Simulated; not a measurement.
# As4Ti4, PBE: a self-consistent calculation at fixed positions

Program: an electronic-structure code (development build), plane waves with its own PAW datasets. The cell is a slab in vacuum. It was generated, and needn't be a real material.

## Input

Lengths are in Å, energies in eV and positions fractional. Keys for the starting density, mixing and convergence are left out.

```yaml
crystal:
  lattice:
    - [11.910833, 0.0, 0.0]
    - [0.183238, -3.730633, 0.0]
    - [0.0, 0.0, 11.490035]
  atoms:
    - { symbol: As, position: [0.012962, 0.432998, 0.205096] }
    - { symbol: As, position: [0.514179, 0.452074, 0.218968] }
    - { symbol: As, position: [0.741979, 0.407494, 0.05006] }
    - { symbol: As, position: [0.261028, 0.952199, 0.126282] }
    - { symbol: Ti, position: [0.122891, 0.460557, 0.04289] }
    - { symbol: Ti, position: [0.625073, 0.931545, 0.118783] }
    - { symbol: Ti, position: [0.358681, 0.448141, 0.051045] }
    - { symbol: Ti, position: [0.872976, 0.974388, 0.139843] }
kpoints:
  mp_grid: { grid: [2, 5, 1], shift: [0.0, 0.0, 0.0] }
magnetization:
  spin_polarized: false
scf:
  occupations: { method: fermi_dirac }
  lower_state_search: "off"
hamiltonian:
  pseudopotentials: { kind: paw }
  xc: pbe
basis:
  ecutwfc: 420
```

## Result

- Free energy: -29420.5381 eV per cell, -3677.5673 eV per atom (its zero depends on the PAW datasets)
- Energy extrapolated to zero smearing: -29420.3619 eV per cell
- Valence electrons: 108
- k-points at the start of the run: 6
- Spin: not polarised

Electrons near each atom are the smooth valence density's integral over a sphere (radii in Å: As 1.40, Ti 1.40). The spheres may overlap, only waves up to 11 Å⁻¹ are summed, and the values aren't ionic charges.

| Atom | Electrons |
|---|---|
| As 1 | 14.17 |
| As 2 | 14.00 |
| As 3 | 14.26 |
| As 4 | 14.27 |
| Ti 5 | 10.85 |
| Ti 6 | 10.90 |
| Ti 7 | 10.92 |
| Ti 8 | 10.74 |

Long-wave Fourier components of the smooth valence density, as its integral over the cell times exp(-iG·r), in electrons:

| h k l | d, Å | Re | Im |
|---|---|---|---|
| 1 0 0 | 11.896 | -0.88 | -0.40 |
| 0 0 1 | 11.490 | 68.5 | -66.5 |
| 1 0 1 | 8.265 | 0.99 | -0.58 |
| 1 0 -1 | 8.265 | -0.88 | -1.93 |
| 2 0 0 | 5.948 | -2.36 | -4.28 |
| 0 0 2 | 5.745 | 2.80 | -65.0 |
| 2 0 1 | 5.282 | -19.4 | -13.3 |
| 2 0 -1 | 5.282 | -15.1 | 8.75 |
| 1 0 2 | 5.173 | -0.02 | -2.73 |
| 1 0 -2 | 5.173 | -0.34 | -1.78 |
| 2 0 2 | 4.132 | -32.1 | 8.83 |
| 2 0 -2 | 4.132 | -31.3 | -9.48 |
| 3 0 0 | 3.966 | 5.95 | 1.97 |
| 0 0 3 | 3.830 | -18.9 | -24.9 |

This state isn't known to be the ground state.
